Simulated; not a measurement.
# P2Ag2K4, r2SCAN: a self-consistent calculation at fixed positions

Program: an electronic-structure code (development build), plane waves with its own PAW datasets. The cell is strained, with displaced atoms. It was generated, and needn't be a real material.

## Input

Lengths are in Å, energies in eV and positions fractional. Keys for the starting density, mixing and convergence are left out.

```yaml
crystal:
  lattice:
    - [4.917972, 3.940358, 0.205738]
    - [4.793075, -3.781064, -0.12233]
    - [-0.050693, -0.254302, -6.18425]
  atoms:
    - { symbol: P, position: [0.246186, 0.751103, 0.752067] }
    - { symbol: P, position: [0.755472, 0.246738, 0.238893] }
    - { symbol: Ag, position: [0.499467, 0.50906, 0.999621] }
    - { symbol: Ag, position: [0.491043, 0.506806, 0.511258] }
    - { symbol: K, position: [0.673849, 0.970967, 0.741219] }
    - { symbol: K, position: [0.307364, 0.0222, 0.250771] }
    - { symbol: K, position: [0.97502, 0.671727, 0.244995] }
    - { symbol: K, position: [0.016839, 0.30532, 0.751297] }
kpoints:
  mp_grid: { grid: [3, 3, 3], shift: [0.0, 0.0, 0.0] }
magnetization:
  spin_polarized: false
scf:
  occupations: { method: cold, width: 0.0103 }
  lower_state_search: "off"
hamiltonian:
  pseudopotentials: { kind: paw }
  xc: r2scan
basis:
  ecutwfc: 500
```

## Result

- Free energy: -22899.3594 eV per cell, -2862.4199 eV per atom (its zero depends on the PAW datasets)
- Energy extrapolated to zero smearing: -22899.3594 eV per cell
- Valence electrons: 84
- k-points at the start of the run: 14
- Spin: not polarised

Electrons near each atom are the smooth valence density's integral over a sphere (radii in Å: P 1.39, Ag 1.40, K 1.40). The spheres may overlap, only waves up to 11 Å⁻¹ are summed, and the values aren't ionic charges.

| Atom | Electrons |
|---|---|
| P 1 | 4.49 |
| P 2 | 4.40 |
| Ag 3 | 18.23 |
| Ag 4 | 18.05 |
| K 5 | 7.84 |
| K 6 | 7.84 |
| K 7 | 7.85 |
| K 8 | 7.84 |

Long-wave Fourier components of the smooth valence density, as the integral over the cell of the density times exp(-iG·r), in electrons:

| h k l | d, Å | Re | Im |
|---|---|---|---|
| 0 0 1 | 6.167 | 0.22 | 1.23 |
| 1 0 0 | 6.127 | -25.1 | -0.98 |
| 0 1 0 | 5.941 | -25.2 | 1.56 |
| 1 1 0 | 4.853 | 24.8 | -1.94 |
| 1 0 -1 | 4.520 | 3.75 | 2.60 |
| 0 1 1 | 4.402 | 2.55 | -0.27 |
| 1 0 1 | 4.191 | -3.18 | -1.05 |
| 0 1 -1 | 4.166 | -3.71 | 0.48 |
| 1 -1 0 | 3.849 | 16.8 | 2.45 |
| 1 1 -1 | 3.842 | 0.19 | -2.39 |
| 1 1 1 | 3.787 | 0.35 | 0.16 |
| 1 -1 -1 | 3.394 | 21.1 | -1.99 |
| 1 -1 1 | 3.150 | -20.2 | 0.17 |
| 0 0 2 | 3.084 | 1.20 | -2.73 |

This state isn't known to be the ground state.
